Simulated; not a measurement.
# SnAs2S6Rb2, PBE with spin-orbit coupling: a self-consistent calculation at fixed positions

Program: an electronic-structure code (development build), plane waves with its own PAW datasets. The cell is a known structure type with other elements put in, at an estimated volume. It was generated, and needn't be a real material.

## Input

Lengths are in Å, energies in eV and positions fractional. Keys for the starting density, mixing and convergence are left out.

```yaml
crystal:
  lattice:
    - [3.373688, 5.843397, 0.0]
    - [-3.373688, 5.843397, 0.0]
    - [0.0, 0.0, 7.236579]
  atoms:
    - { symbol: Sn, position: [0.0, 0.0, 0.0] }
    - { symbol: As, position: [0.3333, 0.3334, 0.0665] }
    - { symbol: As, position: [0.6667, 0.6666, 0.9335] }
    - { symbol: S, position: [0.1163, 0.2205, 0.2262] }
    - { symbol: S, position: [0.6632, 0.1163, 0.2262] }
    - { symbol: S, position: [0.2205, 0.6632, 0.2262] }
    - { symbol: S, position: [0.8837, 0.7795, 0.7738] }
    - { symbol: S, position: [0.3368, 0.8837, 0.7738] }
    - { symbol: S, position: [0.7795, 0.3368, 0.7738] }
    - { symbol: Rb, position: [0.3333, 0.3334, 0.6033] }
    - { symbol: Rb, position: [0.6667, 0.6666, 0.3967] }
kpoints:
  mp_grid: { grid: [3, 3, 3], shift: [0.0, 0.0, 0.0] }
magnetization:
  noncollinear: true
  spin_orbit: true
scf:
  occupations: { method: fermi_dirac }
hamiltonian:
  pseudopotentials: { kind: paw_fr }
  xc: pbe
basis:
  ecutwfc: 420
```

## Result

- Free energy: -27693.5234 eV per cell, -2517.5930 eV per atom (its zero depends on the PAW datasets)
- Energy extrapolated to zero smearing: -27693.5227 eV per cell
- Valence electrons: 98
- k-points at the start of the run: 14
- Spin: spinor wavefunctions, with every site's spin moment under 0.01 μB

Electrons near each atom are the smooth valence density's integral over a sphere (radii in Å: Sn 1.40, As 1.40, S 1.32, Rb 1.40). The spheres may overlap, only waves up to 11 Å⁻¹ are summed, and the values aren't ionic charges.

| Atom | Electrons |
|---|---|
| Sn 1 | 12.20 |
| As 2 | 14.13 |
| As 3 | 14.13 |
| S 4 | 5.34 |
| S 5 | 5.34 |
| S 6 | 5.34 |
| S 7 | 5.34 |
| S 8 | 5.34 |
| S 9 | 5.34 |
| Rb 10 | 7.48 |
| Rb 11 | 7.48 |

Long-wave Fourier components of the smooth valence density, as its integral over the cell times exp(-iG·r), in electrons:

| h k l | d, Å | Re | Im |
|---|---|---|---|
| 0 0 1 | 7.237 | 30.1 | 0.00 |
| 0 1 0 | 5.843 | -4.53 | 0.00 |
| 1 0 0 | 5.843 | -4.51 | 0.00 |
| 1 1 0 | 5.843 | -4.51 | 0.00 |
| 0 1 1 | 4.546 | -3.93 | 0.00 |
| 0 1 -1 | 4.546 | 13.5 | 0.00 |
| 1 0 1 | 4.546 | -3.92 | 0.00 |
| 1 0 -1 | 4.546 | 13.5 | 0.00 |
| 1 1 1 | 4.546 | 13.5 | 0.00 |
| 1 1 -1 | 4.546 | -3.92 | 0.00 |
| 0 0 2 | 3.618 | 7.11 | 0.00 |
| 1 -1 0 | 3.374 | 32.6 | 0.00 |
| 1 2 0 | 3.374 | 32.6 | 0.00 |
| 2 1 0 | 3.374 | 32.6 | 0.00 |

This state isn't known to be the ground state.
